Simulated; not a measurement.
# Ag2P2Eu2, PBE: a self-consistent calculation at fixed positions

Program: an electronic-structure code (development build), plane waves with its own PAW datasets. The cell is strained, with displaced atoms. It was generated, and needn't be a real material.

## Input

Lengths are in Å, energies in eV and positions fractional. Keys for the starting density, mixing and convergence are left out.

```yaml
crystal:
  lattice:
    - [2.184985, 3.771398, 0.009336]
    - [-2.217841, 3.790368, -0.011814]
    - [0.038773, -0.002623, 8.029069]
  atoms:
    - { symbol: Ag, position: [0.339402, 0.31471, 0.75183] }
    - { symbol: Ag, position: [0.634028, 0.685589, 0.22916] }
    - { symbol: P, position: [0.318376, 0.35028, 0.265132] }
    - { symbol: P, position: [0.696471, 0.611985, 0.770346] }
    - { symbol: Eu, position: [0.004295, 0.010101, 0.988266] }
    - { symbol: Eu, position: [0.014556, 0.99283, 0.515667] }
kpoints:
  mp_grid: { grid: [5, 5, 3], shift: [0.0, 0.0, 0.0] }
magnetization:
  spin_polarized: true
scf:
  occupations: { method: cold, width: 0.0734 }
hamiltonian:
  pseudopotentials: { kind: paw }
  xc: pbe
basis:
  ecutwfc: 420
```

## Result

- Free energy: -34229.8660 eV per cell, -5704.9777 eV per atom (its zero depends on the PAW datasets)
- Energy extrapolated to zero smearing: -34229.8851 eV per cell
- Valence electrons: 82
- k-points at the start of the run: 38
- Spin: collinear
- Total spin moment of the cell: about 14.0 μB

Electrons near each atom are the smooth valence density's integral over a sphere (radii in Å: Ag 1.40, P 1.39, Eu 1.40). The spheres may overlap, only waves up to 11 Å⁻¹ are summed, and the values aren't ionic charges. The spin moments are the program's own, from other spheres that don't overlap.

| Atom | Electrons | Spin moment, μB |
|---|---|---|
| Ag 1 | 18.27 | 0.01 |
| Ag 2 | 18.20 | -0.01 |
| P 3 | 4.49 | -0.07 |
| P 4 | 4.61 | -0.05 |
| Eu 5 | 14.83 | 6.73 |
| Eu 6 | 14.79 | 6.80 |

Long-wave Fourier components of the smooth valence density, as its integral over the cell times exp(-iG·r), in electrons:

| h k l | d, Å | Re | Im |
|---|---|---|---|
| 0 0 1 | 8.029 | 2.72 | 2.76 |
| 0 0 2 | 4.014 | -11.3 | -2.82 |
| 0 1 0 | 3.819 | 7.98 | -0.66 |
| 1 0 0 | 3.790 | 3.66 | -2.73 |
| 1 1 0 | 3.781 | 6.39 | -2.97 |
| 0 1 -1 | 3.460 | -22.8 | -0.67 |
| 1 0 1 | 3.438 | 16.4 | 6.27 |
| 0 1 1 | 3.437 | 21.0 | 2.14 |
| 1 1 -1 | 3.421 | 18.5 | -2.64 |
| 1 1 1 | 3.420 | -20.2 | -2.31 |
| 1 0 -1 | 3.417 | -18.8 | -1.43 |
| 0 1 -2 | 2.779 | 25.7 | 0.24 |
| 1 0 2 | 2.767 | 35.0 | 1.61 |
| 0 1 2 | 2.755 | 31.9 | 0.62 |

This state isn't known to be the ground state.
